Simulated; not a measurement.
# Cl2Mn4Br6Fe2, r2SCAN: a self-consistent calculation at fixed positions

Program: an electronic-structure code (development build), plane waves with its own PAW datasets. The cell is a known structure type with other elements put in, at an estimated volume. It was generated, and needn't be a real material.

## Input

Lengths are in Å, energies in eV and positions fractional. Keys for the starting density, mixing and convergence are left out.

```yaml
crystal:
  lattice:
    - [4.254071, 0.0, 0.0]
    - [0.0, 4.254071, 0.0]
    - [0.0, 0.0, 15.50065]
  atoms:
    - { symbol: Cl, position: [0.75, 0.75, 0.42522] }
    - { symbol: Cl, position: [0.25, 0.25, 0.57478] }
    - { symbol: Mn, position: [0.25, 0.25, 0.34513] }
    - { symbol: Mn, position: [0.75, 0.75, 0.65487] }
    - { symbol: Br, position: [0.75, 0.25, 0.23115] }
    - { symbol: Br, position: [0.25, 0.75, 0.23115] }
    - { symbol: Br, position: [0.25, 0.75, 0.76885] }
    - { symbol: Br, position: [0.75, 0.25, 0.76885] }
    - { symbol: Mn, position: [0.25, 0.25, 0.09641] }
    - { symbol: Mn, position: [0.75, 0.75, 0.90359] }
    - { symbol: Fe, position: [0.75, 0.75, 0.20748] }
    - { symbol: Fe, position: [0.25, 0.25, 0.79252] }
    - { symbol: Br, position: [0.75, 0.75, 0.07533] }
    - { symbol: Br, position: [0.25, 0.25, 0.92467] }
kpoints:
  mp_grid: { grid: [4, 4, 2], shift: [0.0, 0.0, 0.0] }
magnetization:
  spin_polarized: false
scf:
  occupations: { method: fermi_dirac }
  lower_state_search: "off"
hamiltonian:
  pseudopotentials: { kind: paw }
  xc: r2scan
basis:
  ecutwfc: 500
```

## Result

- Free energy: -43490.6358 eV per cell, -3106.4740 eV per atom (its zero depends on the PAW datasets)
- Energy extrapolated to zero smearing: -43490.2858 eV per cell
- Valence electrons: 148
- k-points at the start of the run: 12
- Spin: not polarised

Electrons near each atom are the smooth valence density's integral over a sphere (radii in Å: Cl 1.28, Mn 1.40, Br 1.40, Fe 1.40). The spheres may overlap, only waves up to 11 Å⁻¹ are summed, and the values aren't ionic charges.

| Atom | Electrons |
|---|---|
| Cl 1 | 6.11 |
| Cl 2 | 6.11 |
| Mn 3 | 13.76 |
| Mn 4 | 13.76 |
| Br 5 | 6.62 |
| Br 6 | 6.62 |
| Br 7 | 6.62 |
| Br 8 | 6.62 |
| Mn 9 | 13.92 |
| Mn 10 | 13.92 |
| Fe 11 | 17.23 |
| Fe 12 | 17.23 |
| Br 13 | 6.46 |
| Br 14 | 6.46 |

Long-wave Fourier components of the smooth valence density, as its integral over the cell times exp(-iG·r), in electrons:

| h k l | d, Å | Re | Im |
|---|---|---|---|
| 0 0 1 | 15.501 | 18.9 | 0.00 |
| 0 0 2 | 7.750 | -35.2 | 0.00 |
| 0 0 3 | 5.167 | -8.87 | 0.00 |
| 0 1 1 | 4.102 | 0.32 | 0.00 |
| 0 1 -1 | 4.102 | -0.32 | 0.00 |
| 1 0 1 | 4.102 | 0.32 | 0.00 |
| 1 0 -1 | 4.102 | -0.32 | 0.00 |
| 0 0 4 | 3.875 | -13.2 | 0.00 |
| 0 1 2 | 3.729 | 11.6 | 0.00 |
| 0 1 -2 | 3.729 | -11.6 | 0.00 |
| 1 0 2 | 3.729 | 11.6 | 0.00 |
| 1 0 -2 | 3.729 | -11.6 | 0.00 |
| 0 1 3 | 3.284 | -28.1 | 0.00 |
| 0 1 -3 | 3.284 | 28.1 | 0.00 |

This state isn't known to be the ground state.
